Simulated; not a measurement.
# PdN2, HSE06: a self-consistent calculation at fixed positions

Program: an electronic-structure code (development build), plane waves with its own PAW datasets. The cell is a known structure type with other elements put in, at an estimated volume. It was generated, and needn't be a real material.

## Input

Lengths are in Å, energies in eV and positions fractional. Keys for the starting density, mixing and convergence are left out.

```yaml
crystal:
  lattice:
    - [0.0, 2.471589, 2.471589]
    - [2.471589, 0.0, 2.471589]
    - [2.471589, 2.471589, 0.0]
  atoms:
    - { symbol: Pd, position: [0.0, 0.0, 0.0], spin: 1.0 }
    - { symbol: "N", position: [0.25, 0.25, 0.25] }
    - { symbol: "N", position: [0.75, 0.75, 0.75] }
kpoints:
  mp_grid: { grid: [4, 4, 4], shift: [0, 0, 0] }
magnetization:
  spin_polarized: true
scf:
  occupations: { method: fermi_dirac }
hamiltonian:
  pseudopotentials: { kind: paw }
  xc: hse06
basis:
  ecutwfc: 420
```

## Result

The hybrid ran on the mesh above. Its free energy and density were then corrected to a 6×6×6 mesh, by adding the change that a PBE run showed between the two meshes.

- Free energy: -7736.7811 eV per cell, -2578.9270 eV per atom (its zero depends on the PAW datasets)
- Valence electrons: 28
- k-points at the start of the run: 8
- Spin: collinear, with every site's spin moment under 0.01 μB

Electrons near each atom are the smooth valence density's integral over a sphere (radii in Å: Pd 1.40, N 1.02). The spheres may overlap, only waves up to 11 Å⁻¹ are summed, and the values aren't ionic charges.

| Atom | Electrons |
|---|---|
| Pd 1 | 17.77 |
| N 2 | 4.63 |
| N 3 | 4.63 |

Long-wave Fourier components of the smooth valence density, as the integral over the cell of the density times exp(-iG·r), in electrons:

| h k l | d, Å | Re | Im |
|---|---|---|---|
| 0 1 0 | 2.854 | 11.0 | 0.00 |
| 1 0 0 | 2.854 | 11.0 | 0.00 |
| 1 1 1 | 2.854 | 11.0 | 0.00 |
| 0 0 1 | 2.854 | 11.0 | 0.00 |
| 0 1 1 | 2.472 | 4.20 | 0.00 |
| 1 0 1 | 2.472 | 4.20 | 0.00 |
| 1 1 0 | 2.472 | 4.20 | 0.00 |
| 1 1 2 | 1.748 | 8.82 | 0.00 |
| 1 -1 0 | 1.748 | 8.82 | 0.00 |
| 0 1 -1 | 1.748 | 8.82 | 0.00 |
| 1 0 -1 | 1.748 | 8.82 | 0.00 |
| 1 2 1 | 1.748 | 8.82 | 0.00 |
| 2 1 1 | 1.748 | 8.82 | 0.00 |
| 0 1 2 | 1.490 | 4.09 | 0.00 |

This state isn't known to be the ground state.
